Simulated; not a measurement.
# O4Zr2, revPBE: a self-consistent calculation at fixed positions

Program: an electronic-structure code (development build), plane waves with its own PAW datasets. The cell is strained, with displaced atoms. It was generated, and needn't be a real material.

## Input

Lengths are in Å, energies in eV and positions fractional. Keys for the starting density, mixing and convergence are left out.

```yaml
crystal:
  lattice:
    - [3.704133, 0.077122, -0.017981]
    - [0.077122, 3.645705, 0.015769]
    - [-0.025928, 0.022738, 5.270119]
  atoms:
    - { symbol: O, position: [0.248702, 0.255664, 0.449562] }
    - { symbol: O, position: [0.247651, 0.253929, 0.958357] }
    - { symbol: O, position: [0.743112, 0.745464, 0.54734] }
    - { symbol: O, position: [0.751821, 0.757394, 0.042436] }
    - { symbol: Zr, position: [0.758839, 0.257304, 0.254872] }
    - { symbol: Zr, position: [0.253919, 0.748335, 0.747853] }
kpoints:
  mp_grid: { grid: [5, 5, 4], shift: [0.0, 0.0, 0.0] }
magnetization:
  spin_polarized: false
scf:
  occupations: { method: cold, width: 0.2686 }
  lower_state_search: "off"
hamiltonian:
  pseudopotentials: { kind: paw }
  xc: revpbe
basis:
  ecutwfc: 420
```

## Result

- Free energy: -10662.2225 eV per cell, -1777.0371 eV per atom (its zero depends on the PAW datasets)
- Energy extrapolated to zero smearing: -10662.2225 eV per cell
- Valence electrons: 48
- k-points at the start of the run: 51
- Spin: not polarised

Electrons near each atom are the smooth valence density's integral over a sphere (radii in Å: O 0.95, Zr 1.40). The spheres may overlap, only waves up to 11 Å⁻¹ are summed, and the values aren't ionic charges.

| Atom | Electrons |
|---|---|
| O 1 | 5.77 |
| O 2 | 5.75 |
| O 3 | 5.76 |
| O 4 | 5.75 |
| Zr 5 | 10.09 |
| Zr 6 | 10.06 |

Long-wave Fourier components of the smooth valence density, as its integral over the cell times exp(-iG·r), in electrons:

| h k l | d, Å | Re | Im |
|---|---|---|---|
| 0 0 1 | 5.270 | -0.24 | -0.13 |
| 1 0 0 | 3.701 | 0.18 | -0.01 |
| 0 1 0 | 3.643 | -0.62 | 0.00 |
| 1 0 -1 | 3.043 | -11.2 | 0.41 |
| 1 0 1 | 3.015 | 11.6 | -0.66 |
| 0 1 1 | 3.009 | -11.7 | 0.20 |
| 0 1 -1 | 2.984 | 12.4 | -0.07 |
| 1 1 0 | 2.653 | -6.70 | -0.49 |
| 0 0 2 | 2.635 | 3.92 | 0.27 |
| 1 -1 0 | 2.544 | 6.59 | 0.76 |
| 1 1 -1 | 2.370 | -0.06 | 0.32 |
| 1 1 1 | 2.369 | -0.49 | 0.54 |
| 1 -1 -1 | 2.303 | 0.34 | 0.13 |
| 1 -1 1 | 2.279 | 0.18 | -0.03 |

This state isn't known to be the ground state.
